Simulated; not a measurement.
# La2Sb2, HSE06: a self-consistent calculation at fixed positions

Program: an electronic-structure code (development build), plane waves with its own PAW datasets. The cell is a known structure type with other elements put in, at an estimated volume. It was generated, and needn't be a real material.

## Input

Lengths are in Å, energies in eV and positions fractional. Keys for the starting density, mixing and convergence are left out.

```yaml
crystal:
  lattice:
    - [4.13713, 0.0, 0.0]
    - [-2.068565, 3.582864, 0.0]
    - [-2.068565, 1.194288, 9.276092]
  atoms:
    - { symbol: La, position: [0.22101, 0.77899, 0.66303] }
    - { symbol: La, position: [0.77899, 0.22101, 0.33697] }
    - { symbol: Sb, position: [0.3843, 0.6157, 0.1529] }
    - { symbol: Sb, position: [0.6157, 0.3843, 0.8471] }
kpoints:
  mp_grid: { grid: [4, 4, 1], shift: [0, 0, 0] }
magnetization:
  spin_polarized: false
scf:
  occupations: { method: fermi_dirac }
hamiltonian:
  pseudopotentials: { kind: paw }
  xc: hse06
basis:
  ecutwfc: 420
```

## Result

The hybrid ran on the mesh above. Its free energy and density were then corrected to a 5×5×2 mesh, by adding the change that a PBE run showed between the two meshes.

- Free energy: -25486.3754 eV per cell, -6371.5938 eV per atom (its zero depends on the PAW datasets)
- Valence electrons: 52
- k-points at the start of the run: 7
- Spin: not polarised

Electrons near each atom are the smooth valence density's integral over a sphere (radii in Å: La 1.40, Sb 1.40). The spheres may overlap, only waves up to 11 Å⁻¹ are summed, and the values aren't ionic charges.

| Atom | Electrons |
|---|---|
| La 1 | 8.33 |
| La 2 | 8.33 |
| Sb 3 | 13.21 |
| Sb 4 | 13.21 |

Long-wave Fourier components of the smooth valence density, as its integral over the cell times exp(-iG·r), in electrons:

| h k l | d, Å | Re | Im |
|---|---|---|---|
| 0 0 1 | 9.276 | 6.15 | 0.00 |
| 0 0 2 | 4.638 | -14.7 | 0.00 |
| 0 1 0 | 3.554 | -13.3 | 0.00 |
| 1 0 0 | 3.554 | -13.3 | 0.00 |
| 1 -1 -1 | 3.554 | -13.3 | 0.00 |
| 0 1 1 | 3.470 | -6.78 | 0.00 |
| 1 0 -1 | 3.470 | -6.78 | 0.00 |
| 1 -1 0 | 3.470 | -6.79 | 0.00 |
| 1 0 1 | 3.185 | -11.4 | 0.00 |
| 0 1 -1 | 3.185 | -11.4 | 0.00 |
| 1 -1 -2 | 3.185 | -11.4 | 0.00 |
| 0 0 3 | 3.092 | -9.35 | 0.00 |
| 0 1 2 | 3.013 | 22.1 | 0.00 |
| 1 0 -2 | 3.013 | 22.1 | 0.00 |

This state isn't known to be the ground state.
